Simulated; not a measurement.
# Rh2Cl2O2, PBE with spin-orbit coupling: a self-consistent calculation at fixed positions

Program: an electronic-structure code (development build), plane waves with its own PAW datasets. The cell is a known structure type with other elements put in, then strained and with its atoms displaced. It was generated, and needn't be a real material.

## Input

Lengths are in Å, energies in eV and positions fractional. Keys for the starting density, mixing and convergence are left out.

```yaml
crystal:
  lattice:
    - [4.100819, -0.046534, 0.013687]
    - [-0.040625, 3.250336, 0.010226]
    - [0.028641, 0.024511, 7.930043]
  atoms:
    - { symbol: Rh, position: [0.00701, 0.510314, 0.104349] }
    - { symbol: Rh, position: [0.485874, 0.018914, 0.881767] }
    - { symbol: Cl, position: [0.016817, 0.997313, 0.331112] }
    - { symbol: Cl, position: [0.515523, 0.491481, 0.674514] }
    - { symbol: O, position: [0.017365, 0.963693, 0.942461] }
    - { symbol: O, position: [0.506468, 0.46596, 0.049083] }
kpoints:
  mp_grid: { grid: [5, 6, 3], shift: [0.5, 0.0, 0.5] }
magnetization:
  noncollinear: true
  spin_orbit: true
scf:
  occupations: { method: fermi_dirac }
hamiltonian:
  pseudopotentials: { kind: paw_fr }
  xc: pbe
basis:
  ecutwfc: 420
```

## Result

- Free energy: -16101.4082 eV per cell, -2683.5680 eV per atom (its zero depends on the PAW datasets)
- Energy extrapolated to zero smearing: -16101.3939 eV per cell
- Valence electrons: 60
- k-points at the start of the run: 46
- Spin: spinor wavefunctions, with every site's spin moment under 0.01 μB

Electrons near each atom are the smooth valence density's integral over a sphere (radii in Å: Rh 1.40, Cl 1.28, O 0.95). The spheres may overlap, only waves up to 11 Å⁻¹ are summed, and the values aren't ionic charges.

| Atom | Electrons |
|---|---|
| Rh 1 | 16.37 |
| Rh 2 | 16.52 |
| Cl 3 | 6.19 |
| Cl 4 | 6.29 |
| O 5 | 5.65 |
| O 6 | 5.63 |

Long-wave Fourier components of the smooth valence density, as its integral over the cell times exp(-iG·r), in electrons:

| h k l | d, Å | Re | Im |
|---|---|---|---|
| 0 0 1 | 7.930 | 28.8 | 1.41 |
| 1 0 0 | 4.100 | 0.00 | -2.11 |
| 0 0 2 | 3.965 | 6.89 | 1.02 |
| 1 0 1 | 3.652 | 0.34 | -21.4 |
| 1 0 -1 | 3.631 | 0.56 | 18.4 |
| 0 1 0 | 3.250 | -0.08 | -0.69 |
| 0 1 1 | 3.014 | 0.00 | 9.94 |
| 0 1 -1 | 3.000 | -1.68 | -10.5 |
| 1 0 2 | 2.860 | 3.05 | -9.85 |
| 1 0 -2 | 2.840 | 0.26 | 9.03 |
| 0 0 3 | 2.643 | 0.49 | -1.22 |
| 1 -1 0 | 2.577 | -5.42 | -5.16 |
| 0 1 2 | 2.521 | -1.27 | 26.7 |
| 1 1 0 | 2.518 | -5.26 | 2.06 |

This state isn't known to be the ground state.
